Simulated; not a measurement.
# OsMgBa2O6, PBE +U: a self-consistent calculation at fixed positions

Program: an electronic-structure code (development build), plane waves with its own PAW datasets. The cell is a known structure type with other elements put in, at an estimated volume. It was generated, and needn't be a real material.

## Input

Lengths are in Å, energies in eV and positions fractional. Keys for the starting density, mixing and convergence are left out.

```yaml
crystal:
  lattice:
    - [0.0, 4.0246054, 4.0246054]
    - [4.0246054, 0.0, 4.0246054]
    - [4.0246054, 4.0246054, 0.0]
  atoms:
    - { symbol: Os, position: [0.0, 0.0, 0.0], spin: 2.0 }
    - { symbol: Mg, position: [0.5, 0.5, 0.5] }
    - { symbol: Ba, position: [0.25, 0.25, 0.25] }
    - { symbol: Ba, position: [0.75, 0.75, 0.75] }
    - { symbol: O, position: [0.760895143, 0.239104857, 0.239104857] }
    - { symbol: O, position: [0.239104857, 0.760895143, 0.760895143] }
    - { symbol: O, position: [0.239104857, 0.760895143, 0.239104857] }
    - { symbol: O, position: [0.760895143, 0.239104857, 0.760895143] }
    - { symbol: O, position: [0.239104857, 0.239104857, 0.760895143] }
    - { symbol: O, position: [0.760895143, 0.760895143, 0.239104857] }
kpoints:
  mp_grid: { grid: [4, 4, 4], shift: [0.0, 0.0, 0.0] }
magnetization:
  spin_polarized: true
scf:
  occupations: { method: gaussian, width: 0.0355 }
hamiltonian:
  pseudopotentials: { kind: paw }
  xc: pbe
  hubbard:
    projectors: all-electron-ortho-atomic
    sites: [{ species: Os, l: d, u_eff: 2.04 }]
basis:
  ecutwfc: 420
```

## Result

- Free energy: -28617.1593 eV per cell, -2861.7159 eV per atom (its zero depends on the PAW datasets)
- Energy extrapolated to zero smearing: -28617.1568 eV per cell
- Valence electrons: 82
- k-points at the start of the run: 8
- Spin: collinear
- Total spin moment of the cell: about 2.0 μB

Electrons near each atom are the smooth valence density's integral over a sphere (radii in Å: Os 1.40, Mg 1.40, Ba 1.40, O 0.95). The spheres may overlap, only waves up to 11 Å⁻¹ are summed, and the values aren't ionic charges. The spin moments are the program's own, from other spheres that don't overlap.

| Atom | Electrons | Spin moment, μB |
|---|---|---|
| Os 1 | 15.81 | 0.89 |
| Mg 2 | 9.54 | 0.00 |
| Ba 3 | 7.42 | 0.01 |
| Ba 4 | 7.42 | 0.01 |
| O 5 | 5.73 | 0.07 |
| O 6 | 5.73 | 0.07 |
| O 7 | 5.73 | 0.07 |
| O 8 | 5.73 | 0.07 |
| O 9 | 5.73 | 0.07 |
| O 10 | 5.73 | 0.07 |

Eigenvalues of the Hubbard occupation matrices (spin up; spin down):

- Os 1 5d: 0.47 0.47 0.86 0.86 0.86; 0.44 0.44 0.44 0.45 0.45

Long-wave Fourier components of the smooth valence density, as its integral over the cell times exp(-iG·r), in electrons:

| h k l | d, Å | Re | Im |
|---|---|---|---|
| 0 0 1 | 4.647 | 5.97 | 0.00 |
| 0 1 0 | 4.647 | 5.97 | 0.00 |
| 1 0 0 | 4.647 | 5.97 | 0.00 |
| 1 1 1 | 4.647 | 5.97 | 0.00 |
| 0 1 1 | 4.025 | 18.9 | 0.00 |
| 1 0 1 | 4.025 | 18.9 | 0.00 |
| 1 1 0 | 4.025 | 18.9 | 0.00 |
| 0 1 -1 | 2.846 | 12.9 | 0.00 |
| 1 0 -1 | 2.846 | 12.9 | 0.00 |
| 1 1 2 | 2.846 | 12.9 | 0.00 |
| 1 2 1 | 2.846 | 12.9 | 0.00 |
| 1 -1 0 | 2.846 | 12.9 | 0.00 |
| 2 1 1 | 2.846 | 12.9 | 0.00 |
| 0 1 2 | 2.427 | -0.03 | 0.00 |

This state isn't known to be the ground state.
